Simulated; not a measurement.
# AgI, a composed functional: a self-consistent calculation at fixed positions

Program: an electronic-structure code (development build), plane waves with its own PAW datasets. The cell is a known structure type with other elements put in, at an estimated volume. It was generated, and needn't be a real material.

## Input

Lengths are in Å, energies in eV and positions fractional. Keys for the starting density, mixing and convergence are left out.

```yaml
crystal:
  lattice:
    - [0.0, 3.116357, 3.116357]
    - [3.116357, 0.0, 3.116357]
    - [3.116357, 3.116357, 0.0]
  atoms:
    - { symbol: Ag, position: [0.5, 0.5, 0.5] }
    - { symbol: I, position: [0.0, 0.0, 0.0] }
kpoints:
  mp_grid: { grid: [3, 3, 3], shift: [0, 0, 0] }
magnetization:
  spin_polarized: false
scf:
  occupations: { method: fermi_dirac, width: 0.0627 }
hamiltonian:
  pseudopotentials: { kind: paw }
  xc: { exchange: pbesol, correlation: pbesol, exx: { coeff: 0.258 } }
basis:
  ecutwfc: 420
```

## Result

The hybrid ran on the mesh above. Its free energy and density were then corrected to a 5×5×5 mesh, by adding the change that a PBEsol run showed between the two meshes.

- Free energy: -15005.0093 eV per cell, -7502.5047 eV per atom (its zero depends on the PAW datasets)
- Valence electrons: 36
- k-points at the start of the run: 4
- Spin: not polarised

Electrons near each atom are the smooth valence density's integral over a sphere (radii in Å: Ag 1.40, I 1.40). The spheres may overlap, only waves up to 11 Å⁻¹ are summed, and the values aren't ionic charges.

| Atom | Electrons |
|---|---|
| Ag 1 | 17.83 |
| I 2 | 15.08 |

Long-wave Fourier components of the smooth valence density, as its integral over the cell times exp(-iG·r), in electrons:

| h k l | d, Å | Re | Im |
|---|---|---|---|
| 0 1 0 | 3.599 | -2.53 | 0.00 |
| 1 0 0 | 3.599 | -2.53 | 0.00 |
| 0 0 1 | 3.599 | -2.53 | 0.00 |
| 1 1 1 | 3.599 | -2.53 | 0.00 |
| 0 1 1 | 3.116 | 23.4 | 0.00 |
| 1 0 1 | 3.116 | 23.4 | 0.00 |
| 1 1 0 | 3.116 | 23.4 | 0.00 |
| 1 -1 0 | 2.204 | 16.9 | 0.00 |
| 0 1 -1 | 2.204 | 16.9 | 0.00 |
| 1 0 -1 | 2.204 | 16.9 | 0.00 |
| 1 2 1 | 2.204 | 16.9 | 0.00 |
| 2 1 1 | 2.204 | 16.9 | 0.00 |
| 1 1 2 | 2.204 | 16.9 | 0.00 |
| 0 2 1 | 1.879 | -1.83 | 0.00 |

This state isn't known to be the ground state.
